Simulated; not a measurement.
# Hg2Ca, a composed functional: a self-consistent calculation at fixed positions

Program: an electronic-structure code (development build), plane waves with its own PAW datasets. The cell is a known structure type with other elements put in, at an estimated volume. It was generated, and needn't be a real material.

## Input

Lengths are in Å, energies in eV and positions fractional. Keys for the starting density, mixing and convergence are left out.

```yaml
crystal:
  lattice:
    - [2.532043, 4.385626, 0.0]
    - [-2.532043, 4.385626, 0.0]
    - [0.0, 0.0, 3.252938]
  atoms:
    - { symbol: Hg, position: [0.3333, 0.3334, 0.5] }
    - { symbol: Hg, position: [0.6666, 0.6667, 0.5] }
    - { symbol: Ca, position: [0.0, 0.0, 0.0] }
kpoints:
  mp_grid: { grid: [4, 4, 6], shift: [0.0, 0.0, 0.0] }
magnetization:
  spin_polarized: false
scf:
  occupations: { method: fermi_dirac }
  lower_state_search: "off"
hamiltonian:
  pseudopotentials: { kind: paw }
  xc: { exchange: r2scan, correlation: pbesol }
basis:
  ecutwfc: 500
```

## Result

- Free energy: -29510.4121 eV per cell, -9836.8040 eV per atom (its zero depends on the PAW datasets)
- Energy extrapolated to zero smearing: -29510.3885 eV per cell
- Valence electrons: 50
- k-points at the start of the run: 28
- Spin: not polarised

Electrons near each atom are the smooth valence density's integral over a sphere (radii in Å: Hg 1.40, Ca 1.40). The spheres may overlap, only waves up to 11 Å⁻¹ are summed, and the values aren't ionic charges.

| Atom | Electrons |
|---|---|
| Hg 1 | 18.66 |
| Hg 2 | 18.66 |
| Ca 3 | 8.40 |

Long-wave Fourier components of the smooth valence density, as its integral over the cell times exp(-iG·r), in electrons:

| h k l | d, Å | Re | Im |
|---|---|---|---|
| 0 1 0 | 4.386 | -8.69 | 0.01 |
| 1 0 0 | 4.386 | -8.69 | -0.01 |
| 1 1 0 | 4.386 | -8.69 | 0.00 |
| 0 0 1 | 3.253 | -20.8 | 0.00 |
| 0 1 1 | 2.613 | 15.9 | 0.00 |
| 0 1 -1 | 2.613 | 15.9 | 0.00 |
| 1 0 1 | 2.613 | 15.9 | 0.00 |
| 1 0 -1 | 2.613 | 15.9 | 0.00 |
| 1 1 1 | 2.613 | 15.9 | 0.00 |
| 1 1 -1 | 2.613 | 15.9 | 0.00 |
| 1 -1 0 | 2.532 | 25.9 | 0.01 |
| 1 2 0 | 2.532 | 25.9 | -0.01 |
| 2 1 0 | 2.532 | 25.9 | 0.01 |
| 0 2 0 | 2.193 | -4.81 | 0.01 |

This state isn't known to be the ground state.
